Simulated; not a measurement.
# Eu2Ge2Se8Cd2, PBE: a self-consistent calculation at fixed positions

Program: an electronic-structure code (development build), plane waves with its own PAW datasets. The cell is a slab in vacuum. It was generated, and needn't be a real material.

## Input

Lengths are in Å, energies in eV and positions fractional. Keys for the starting density, mixing and convergence are left out.

```yaml
crystal:
  lattice:
    - [12.111258, 0.0, 0.0]
    - [1.297083, -5.98036, 0.0]
    - [0.0, 0.0, 16.066846]
  atoms:
    - { symbol: Eu, position: [0.462562, 0.570604, 0.060156] }
    - { symbol: Eu, position: [0.856484, 0.383281, 0.214992] }
    - { symbol: Ge, position: [0.194471, 0.307017, 0.074448] }
    - { symbol: Ge, position: [0.707901, 0.871788, 0.055104] }
    - { symbol: Se, position: [0.111403, 0.232526, 0.195212] }
    - { symbol: Se, position: [0.682345, 0.246235, 0.080713] }
    - { symbol: Se, position: [0.382629, 0.095297, 0.061048] }
    - { symbol: Se, position: [0.405354, 0.4179, 0.246001] }
    - { symbol: Se, position: [0.901105, 0.87118, 0.258254] }
    - { symbol: Se, position: [0.892199, 0.659448, 0.044557] }
    - { symbol: Se, position: [0.635749, 0.728837, 0.167097] }
    - { symbol: Se, position: [0.189846, 0.670961, 0.077492] }
    - { symbol: Cd, position: [0.107946, 0.78943, 0.213685] }
    - { symbol: Cd, position: [0.575122, 0.088085, 0.254519] }
kpoints:
  mp_grid: { grid: [2, 3, 1], shift: [0.0, 0.5, 0.0] }
magnetization:
  spin_polarized: false
scf:
  occupations: { method: fermi_dirac }
  lower_state_search: "off"
hamiltonian:
  pseudopotentials: { kind: paw }
  xc: pbe
basis:
  ecutwfc: 420
```

## Result

- Free energy: -86376.6057 eV per cell, -6169.7575 eV per atom (its zero depends on the PAW datasets)
- Energy extrapolated to zero smearing: -86375.6347 eV per cell
- Valence electrons: 230
- k-points at the start of the run: 4
- Spin: not polarised

Electrons near each atom are the smooth valence density's integral over a sphere (radii in Å: Eu 1.40, Ge 1.40, Se 1.40, Cd 1.40). The spheres may overlap, only waves up to 11 Å⁻¹ are summed, and the values aren't ionic charges.

| Atom | Electrons |
|---|---|
| Eu 1 | 14.64 |
| Eu 2 | 14.61 |
| Ge 3 | 13.14 |
| Ge 4 | 13.15 |
| Se 5 | 15.08 |
| Se 6 | 15.06 |
| Se 7 | 14.94 |
| Se 8 | 14.84 |
| Se 9 | 14.95 |
| Se 10 | 14.89 |
| Se 11 | 15.18 |
| Se 12 | 15.18 |
| Cd 13 | 18.74 |
| Cd 14 | 18.65 |

Long-wave Fourier components of the smooth valence density, as the integral over the cell of the density times exp(-iG·r), in electrons:

| h k l | d, Å | Re | Im |
|---|---|---|---|
| 0 0 1 | 16.067 | 118 | -157 |
| 1 0 0 | 11.836 | -5.28 | 6.89 |
| 1 0 1 | 9.529 | -2.65 | -4.31 |
| 1 0 -1 | 9.529 | -15.1 | 1.22 |
| 0 0 2 | 8.033 | -29.6 | -109 |
| 1 0 2 | 6.647 | -20.9 | -4.15 |
| 1 0 -2 | 6.647 | -12.4 | -9.53 |
| 0 1 0 | 5.980 | -4.65 | 7.35 |
| 2 0 0 | 5.918 | -1.56 | -19.1 |
| 1 1 0 | 5.861 | -18.4 | 39.3 |
| 0 1 1 | 5.605 | -12.6 | 7.85 |
| 0 1 -1 | 5.605 | -12.2 | 11.6 |
| 2 0 1 | 5.553 | -40.4 | -21.2 |
| 2 0 -1 | 5.553 | -0.40 | -0.88 |

This state isn't known to be the ground state. Spin polarisation was switched off, and a magnetic state may lie much lower.
